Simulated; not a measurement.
# Nb2P2S2, PBE with spin-orbit coupling: a self-consistent calculation at fixed positions

Program: an electronic-structure code (development build), plane waves with its own PAW datasets. The cell is strained, with displaced atoms. It was generated, and needn't be a real material.

## Input

Lengths are in Å, energies in eV and positions fractional. Keys for the starting density, mixing and convergence are left out.

```yaml
crystal:
  lattice:
    - [0.012963, -0.110749, 4.783191]
    - [3.562154, -0.044265, 0.009432]
    - [1.698117, 6.034456, -2.526107]
  atoms:
    - { symbol: Nb, position: [0.636522, 0.923146, 0.259375], spin: 1, spin_axis: [0.25125, 0.89285, -0.37376] }
    - { symbol: Nb, position: [0.409809, 0.073601, 0.773035], spin: 1, spin_axis: [0.25125, 0.89285, -0.37376] }
    - { symbol: P, position: [0.263944, 0.430805, 0.988643] }
    - { symbol: P, position: [0.784308, 0.47977, 0.023655] }
    - { symbol: S, position: [0.214744, 0.818802, 0.392985] }
    - { symbol: S, position: [0.774192, 0.260436, 0.564325] }
kpoints:
  mp_grid: { grid: [4, 5, 3], shift: [0.0, 0.0, 0.0] }
magnetization:
  noncollinear: true
  spin_orbit: true
scf:
  occupations: { method: gaussian, width: 0.0703 }
hamiltonian:
  pseudopotentials: { kind: paw_fr }
  xc: pbe
basis:
  ecutwfc: 420
```

## Result

- Free energy: -12426.0610 eV per cell, -2071.0102 eV per atom (its zero depends on the PAW datasets)
- Energy extrapolated to zero smearing: -12426.0553 eV per cell
- Valence electrons: 48
- k-points at the start of the run: 60
- Spin: spinor wavefunctions, with every site's spin moment under 0.01 μB

Electrons near each atom are the smooth valence density's integral over a sphere (radii in Å: Nb 1.40, P 1.39, S 1.32). The spheres may overlap, only waves up to 11 Å⁻¹ are summed, and the values aren't ionic charges.

| Atom | Electrons |
|---|---|
| Nb 1 | 11.51 |
| Nb 2 | 11.34 |
| P 3 | 4.93 |
| P 4 | 4.81 |
| S 5 | 5.39 |
| S 6 | 5.41 |

Long-wave Fourier components of the smooth valence density, as its integral over the cell times exp(-iG·r), in electrons:

| h k l | d, Å | Re | Im |
|---|---|---|---|
| 0 0 1 | 5.995 | 0.32 | -1.51 |
| 1 0 -1 | 4.512 | -10.4 | 0.32 |
| 1 0 0 | 4.371 | -12.0 | 2.03 |
| 0 1 0 | 3.437 | 10.6 | -1.46 |
| 0 1 1 | 3.391 | 5.46 | -2.03 |
| 1 0 -2 | 3.138 | 4.80 | 1.65 |
| 1 0 1 | 2.998 | 5.06 | -2.72 |
| 0 0 2 | 2.998 | -7.23 | 3.19 |
| 1 1 0 | 2.862 | -8.29 | 0.64 |
| 1 -1 -1 | 2.849 | -6.65 | 1.03 |
| 0 1 -1 | 2.692 | -9.79 | -0.34 |
| 1 1 -1 | 2.632 | -6.81 | 1.28 |
| 0 1 2 | 2.627 | -14.9 | 1.34 |
| 1 -1 -2 | 2.581 | 1.07 | -0.18 |

This state isn't known to be the ground state.
